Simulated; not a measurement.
# Ir2BSiZn, a composed functional: a self-consistent calculation at fixed positions

Program: an electronic-structure code (development build), plane waves with its own PAW datasets. The cell is a crystal's, with a point defect. It was generated, and needn't be a real material.

## Input

Lengths are in Å, energies in eV and positions fractional. Keys for the starting density, mixing and convergence are left out.

```yaml
crystal:
  lattice:
    - [0.064635, 3.08741, -0.042504]
    - [3.099381, 0.064635, 0.012227]
    - [1.555969, 1.666542, -6.446242]
  atoms:
    - { symbol: Ir, position: [0.357859, 0.264812, 0.252579] }
    - { symbol: Ir, position: [0.56963, 0.567687, 0.759166] }
    - { symbol: B, position: [0.78044, 0.228475, 0.508744] }
    - { symbol: Si, position: [0.228207, 0.648557, 0.51965] }
    - { symbol: Zn, position: [0.048667, 0.974198, 0.038288] }
kpoints:
  mp_grid: { grid: [6, 6, 3], shift: [0.0, 0.5, 0.5] }
magnetization:
  spin_polarized: false
scf:
  occupations: { method: fermi_dirac }
  lower_state_search: "off"
hamiltonian:
  pseudopotentials: { kind: paw }
  xc: { exchange: rpbe, correlation: lda }
basis:
  ecutwfc: 420
```

## Result

- Free energy: -28247.2491 eV per cell, -5649.4498 eV per atom (its zero depends on the PAW datasets)
- Energy extrapolated to zero smearing: -28247.2121 eV per cell
- Valence electrons: 53
- k-points at the start of the run: 54
- Spin: not polarised

Electrons near each atom are the smooth valence density's integral over a sphere (radii in Å: Ir 1.40, B 1.15, Si 1.40, Zn 1.40). The spheres may overlap, only waves up to 11 Å⁻¹ are summed, and the values aren't ionic charges.

| Atom | Electrons |
|---|---|
| Ir 1 | 16.50 |
| Ir 2 | 16.50 |
| B 3 | 3.33 |
| Si 4 | 5.18 |
| Zn 5 | 11.77 |

Long-wave Fourier components of the smooth valence density, as its integral over the cell times exp(-iG·r), in electrons:

| h k l | d, Å | Re | Im |
|---|---|---|---|
| 0 0 1 | 6.429 | 5.68 | -2.11 |
| 0 0 2 | 3.215 | -10.8 | -3.04 |
| 1 0 1 | 3.019 | -5.61 | -7.08 |
| 0 1 0 | 3.017 | -2.20 | -4.98 |
| 0 1 1 | 3.005 | -5.69 | -8.09 |
| 1 0 0 | 2.980 | -6.73 | -5.85 |
| 1 0 2 | 2.538 | 18.1 | -3.06 |
| 0 1 -1 | 2.521 | 18.5 | 10.6 |
| 0 1 2 | 2.500 | 15.1 | 1.09 |
| 1 0 -1 | 2.471 | 16.6 | 1.59 |
| 1 1 1 | 2.233 | 15.7 | 6.37 |
| 0 0 3 | 2.143 | 3.81 | -4.28 |
| 1 -1 0 | 2.141 | 16.9 | -6.33 |
| 1 1 2 | 2.119 | 7.00 | -3.32 |

This state isn't known to be the ground state.
